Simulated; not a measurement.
# Nd2Mg2, PBE: a self-consistent calculation at fixed positions

Program: an electronic-structure code (development build), plane waves with its own PAW datasets. The cell matches entry 1537774 of the Crystallography Open Database, at 1.006 times its volume per atom.

## Input

Lengths are in Å, energies in eV and positions fractional. Keys for the starting density, mixing and convergence are left out.

```yaml
crystal:
  lattice:
    - [3.87720797, 0.0, 0.0]
    - [0.0, 3.87720797, 0.0]
    - [0.0, 0.0, 7.75441595]
  atoms:
    - { symbol: Nd, position: [0.5, 0.5, 0.25], spin: 3.0 }
    - { symbol: Nd, position: [0.5, 0.5, 0.75], spin: 3.0 }
    - { symbol: Mg, position: [0.0, 0.0, 0.0] }
    - { symbol: Mg, position: [0.0, 0.0, 0.5] }
kpoints:
  mp_grid: { grid: [5, 5, 3], shift: [0.5, 0.5, 0.5] }
magnetization:
  spin_polarized: true
scf:
  occupations: { method: fermi_dirac }
hamiltonian:
  pseudopotentials: { kind: paw }
  xc: pbe
basis:
  ecutwfc: 420
```

## Result

- Free energy: -18509.9078 eV per cell, -4627.4769 eV per atom (its zero depends on the PAW datasets)
- Energy extrapolated to zero smearing: -18509.7556 eV per cell
- Valence electrons: 48
- k-points at the start of the run: 38 (the crystal's symmetry wasn't imposed)
- Spin: collinear
- Total spin moment of the cell: about 7.8 μB

Electrons near each atom are the smooth valence density's integral over a sphere (radii in Å: Nd 1.40, Mg 1.40). The spheres may overlap, only waves up to 11 Å⁻¹ are summed, and the values aren't ionic charges. The spin moments are the program's own, from other spheres that don't overlap.

| Atom | Electrons | Spin moment, μB |
|---|---|---|
| Nd 1 | 11.55 | 3.52 |
| Nd 2 | 11.55 | 3.52 |
| Mg 3 | 8.96 | 0.06 |
| Mg 4 | 8.96 | 0.06 |

Long-wave Fourier components of the smooth valence density, as its integral over the cell times exp(-iG·r), in electrons:

| h k l | d, Å | Re | Im |
|---|---|---|---|
| 0 0 2 | 3.877 | -1.30 | 0.00 |
| 0 1 0 | 3.877 | -1.30 | 0.00 |
| 1 0 0 | 3.877 | -1.30 | 0.00 |
| 0 1 2 | 2.742 | 25.2 | 0.00 |
| 0 1 -2 | 2.742 | 25.2 | 0.00 |
| 1 0 2 | 2.742 | 25.2 | 0.00 |
| 1 0 -2 | 2.742 | 25.2 | 0.00 |
| 1 1 0 | 2.742 | 25.2 | 0.00 |
| 1 -1 0 | 2.742 | 25.2 | 0.00 |
| 1 1 2 | 2.239 | 3.72 | 0.00 |
| 1 1 -2 | 2.239 | 3.72 | 0.00 |
| 1 -1 2 | 2.239 | 3.72 | 0.00 |
| 1 -1 -2 | 2.239 | 3.72 | 0.00 |
| 0 0 4 | 1.939 | 17.3 | 0.00 |

This state isn't known to be the ground state. An open f shell has many self-consistent states, and a run often ends in a higher one.
